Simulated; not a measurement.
# ClSm2NiN5, r2SCAN: a self-consistent calculation at fixed positions

Program: an electronic-structure code (development build), plane waves with its own PAW datasets. The cell is a known structure type with other elements put in, at an estimated volume. It was generated, and needn't be a real material.

## Input

Lengths are in Å, energies in eV and positions fractional. Keys for the starting density, mixing and convergence are left out.

```yaml
crystal:
  lattice:
    - [0.0, 5.714916, 0.0]
    - [3.702487, 0.0, 0.0]
    - [1.851244, 2.857458, -5.622504]
  atoms:
    - { symbol: Cl, position: [0.0, 0.0, 0.0] }
    - { symbol: Sm, position: [0.7025, 0.2025, 0.595] }
    - { symbol: Sm, position: [0.2975, 0.7975, 0.405] }
    - { symbol: Ni, position: [0.5, 0.5, 0.0] }
    - { symbol: "N", position: [0.115, 0.354, 0.292] }
    - { symbol: "N", position: [0.593, 0.354, 0.292] }
    - { symbol: "N", position: [0.885, 0.646, 0.708] }
    - { symbol: "N", position: [0.407, 0.646, 0.708] }
    - { symbol: "N", position: [0.5, 0.0, 0.0] }
kpoints:
  mp_grid: { grid: [4, 5, 3], shift: [0.0, 0.5, 0.5] }
magnetization:
  spin_polarized: false
scf:
  occupations: { method: fermi_dirac }
  lower_state_search: standard
hamiltonian:
  pseudopotentials: { kind: paw }
  xc: r2scan
total_charge: -1
basis:
  ecutwfc: 500
```

## Result

- Free energy: -25346.0427 eV per cell, -2816.2270 eV per atom (its zero depends on the PAW datasets)
- Energy extrapolated to zero smearing: -25345.8221 eV per cell
- Valence electrons: 83
- k-points at the start of the run: 31
- Spin: not polarised

Electrons near each atom are the smooth valence density's integral over a sphere (radii in Å: Cl 1.28, Sm 1.40, Ni 1.38, N 1.02). The spheres may overlap, only waves up to 11 Å⁻¹ are summed, and the values aren't ionic charges.

| Atom | Electrons |
|---|---|
| Cl 1 | 6.10 |
| Sm 2 | 14.09 |
| Sm 3 | 14.09 |
| Ni 4 | 18.45 |
| N 5 | 4.69 |
| N 6 | 4.70 |
| N 7 | 4.69 |
| N 8 | 4.70 |
| N 9 | 4.90 |

Long-wave Fourier components of the smooth valence density, as its integral over the cell times exp(-iG·r), in electrons:

| h k l | d, Å | Re | Im |
|---|---|---|---|
| 0 0 1 | 5.622 | 0.48 | 0.00 |
| 1 0 0 | 5.095 | -22.9 | 0.00 |
| 1 0 1 | 5.095 | -22.8 | 0.00 |
| 0 1 0 | 3.517 | -9.79 | 0.00 |
| 0 1 1 | 3.517 | -9.79 | 0.00 |
| 1 0 2 | 3.134 | 1.53 | 0.00 |
| 1 0 -1 | 3.134 | 1.53 | 0.00 |
| 1 1 1 | 3.107 | -3.05 | 0.00 |
| 1 -1 0 | 3.107 | -3.05 | 0.00 |
| 2 0 1 | 2.857 | 23.1 | 0.00 |
| 0 0 2 | 2.811 | 14.3 | 0.00 |
| 1 1 0 | 2.720 | 25.4 | 0.00 |
| 1 1 2 | 2.720 | 25.4 | 0.00 |
| 1 -1 1 | 2.720 | 25.3 | 0.00 |

This state isn't known to be the ground state.
